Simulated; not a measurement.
# In2ZnTe4, a composed functional: a self-consistent calculation at fixed positions

Program: an electronic-structure code (development build), plane waves with its own PAW datasets. The cell is strained, with displaced atoms. It was generated, and needn't be a real material.

## Input

Lengths are in Å, energies in eV and positions fractional. Keys for the starting density, mixing and convergence are left out.

```yaml
crystal:
  lattice:
    - [-0.016592, 5.856178, -0.082938]
    - [6.190895, -0.016592, 0.047536]
    - [3.039631, 3.002704, -6.271776]
  atoms:
    - { symbol: In, position: [0.487917, 0.526125, 0.99813] }
    - { symbol: In, position: [0.748349, 0.229672, 0.507545] }
    - { symbol: Zn, position: [0.018498, 0.98312, 0.999103] }
    - { symbol: Te, position: [0.373401, 0.388274, 0.767173] }
    - { symbol: Te, position: [0.597689, 0.124679, 0.262052] }
    - { symbol: Te, position: [0.868591, 0.872403, 0.750257] }
    - { symbol: Te, position: [0.131826, 0.625481, 0.243491] }
kpoints:
  mp_grid: { grid: [4, 3, 3], shift: [0.0, 0.5, 0.0] }
magnetization:
  spin_polarized: false
scf:
  occupations: { method: fermi_dirac }
  lower_state_search: "off"
hamiltonian:
  pseudopotentials: { kind: paw }
  xc: { exchange: r2scan, correlation: pbesol }
basis:
  ecutwfc: 500
```

## Result

- Free energy: -42591.4956 eV per cell, -6084.4994 eV per atom (its zero depends on the PAW datasets)
- Energy extrapolated to zero smearing: -42591.4956 eV per cell
- Valence electrons: 102
- k-points at the start of the run: 19
- Spin: not polarised

Electrons near each atom are the smooth valence density's integral over a sphere (radii in Å: In 1.40, Zn 1.40, Te 1.40). The spheres may overlap, only waves up to 11 Å⁻¹ are summed, and the values aren't ionic charges.

| Atom | Electrons |
|---|---|
| In 1 | 11.83 |
| In 2 | 11.58 |
| Zn 3 | 11.14 |
| Te 4 | 14.29 |
| Te 5 | 14.21 |
| Te 6 | 14.34 |
| Te 7 | 14.37 |

Long-wave Fourier components of the smooth valence density, as its integral over the cell times exp(-iG·r), in electrons:

| h k l | d, Å | Re | Im |
|---|---|---|---|
| 0 0 1 | 6.252 | 11.8 | 0.66 |
| 0 1 0 | 5.581 | 0.42 | -6.69 |
| 0 1 1 | 5.514 | -4.08 | 12.6 |
| 1 0 1 | 5.359 | -2.76 | -12.9 |
| 1 0 0 | 5.247 | -2.39 | 6.56 |
| 1 -1 0 | 4.265 | 9.32 | 1.08 |
| 1 1 1 | 4.242 | 9.78 | 0.96 |
| 1 -1 1 | 3.574 | 24.7 | 42.0 |
| 1 1 2 | 3.526 | 24.3 | -42.6 |
| 1 1 0 | 3.495 | 24.8 | 42.7 |
| 0 1 -1 | 3.482 | -1.77 | 11.4 |
| 1 -1 -1 | 3.474 | 29.6 | -42.5 |
| 1 0 2 | 3.440 | 2.80 | 4.31 |
| 0 1 2 | 3.433 | 4.69 | -6.96 |

This state isn't known to be the ground state.
